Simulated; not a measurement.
# SmAs, PBE: a self-consistent calculation at fixed positions

Program: an electronic-structure code (development build), plane waves with its own PAW datasets. The cell is a known structure type with other elements put in, at an estimated volume. It was generated, and needn't be a real material.

## Input

Lengths are in Å, energies in eV and positions fractional. Keys for the starting density, mixing and convergence are left out.

```yaml
crystal:
  lattice:
    - [0.0, 2.978592, 2.978592]
    - [2.978592, 0.0, 2.978592]
    - [2.978592, 2.978592, 0.0]
  atoms:
    - { symbol: Sm, position: [0.0, 0.0, 0.0] }
    - { symbol: As, position: [0.5, 0.5, 0.5] }
kpoints:
  mp_grid: { grid: [5, 5, 5], shift: [0.0, 0.0, 0.0] }
magnetization:
  spin_polarized: false
scf:
  occupations: { method: gaussian, width: 0.2804 }
  lower_state_search: "off"
hamiltonian:
  pseudopotentials: { kind: paw }
  xc: pbe
basis:
  ecutwfc: 420
```

## Result

- Free energy: -13099.1154 eV per cell, -6549.5577 eV per atom (its zero depends on the PAW datasets)
- Energy extrapolated to zero smearing: -13098.6474 eV per cell
- Valence electrons: 31
- k-points at the start of the run: 10
- Spin: not polarised

Electrons near each atom are the smooth valence density's integral over a sphere (radii in Å: Sm 1.40, As 1.40). The spheres may overlap, only waves up to 11 Å⁻¹ are summed, and the values aren't ionic charges.

| Atom | Electrons |
|---|---|
| Sm 1 | 13.65 |
| As 2 | 14.19 |

Long-wave Fourier components of the smooth valence density, as its integral over the cell times exp(-iG·r), in electrons:

| h k l | d, Å | Re | Im |
|---|---|---|---|
| 1 1 1 | 3.439 | -1.26 | 0.00 |
| 0 0 1 | 3.439 | -1.26 | 0.00 |
| 0 1 0 | 3.439 | -1.26 | 0.00 |
| 1 0 0 | 3.439 | -1.26 | 0.00 |
| 0 1 1 | 2.979 | 18.6 | 0.00 |
| 1 0 1 | 2.979 | 18.6 | 0.00 |
| 1 1 0 | 2.979 | 18.6 | 0.00 |
| 0 1 -1 | 2.106 | 13.0 | 0.00 |
| 1 0 -1 | 2.106 | 13.0 | 0.00 |
| 1 1 2 | 2.106 | 13.0 | 0.00 |
| 1 2 1 | 2.106 | 13.0 | 0.00 |
| 1 -1 0 | 2.106 | 13.0 | 0.00 |
| 2 1 1 | 2.106 | 13.0 | 0.00 |
| 0 1 2 | 1.796 | -2.15 | 0.00 |

This state isn't known to be the ground state.
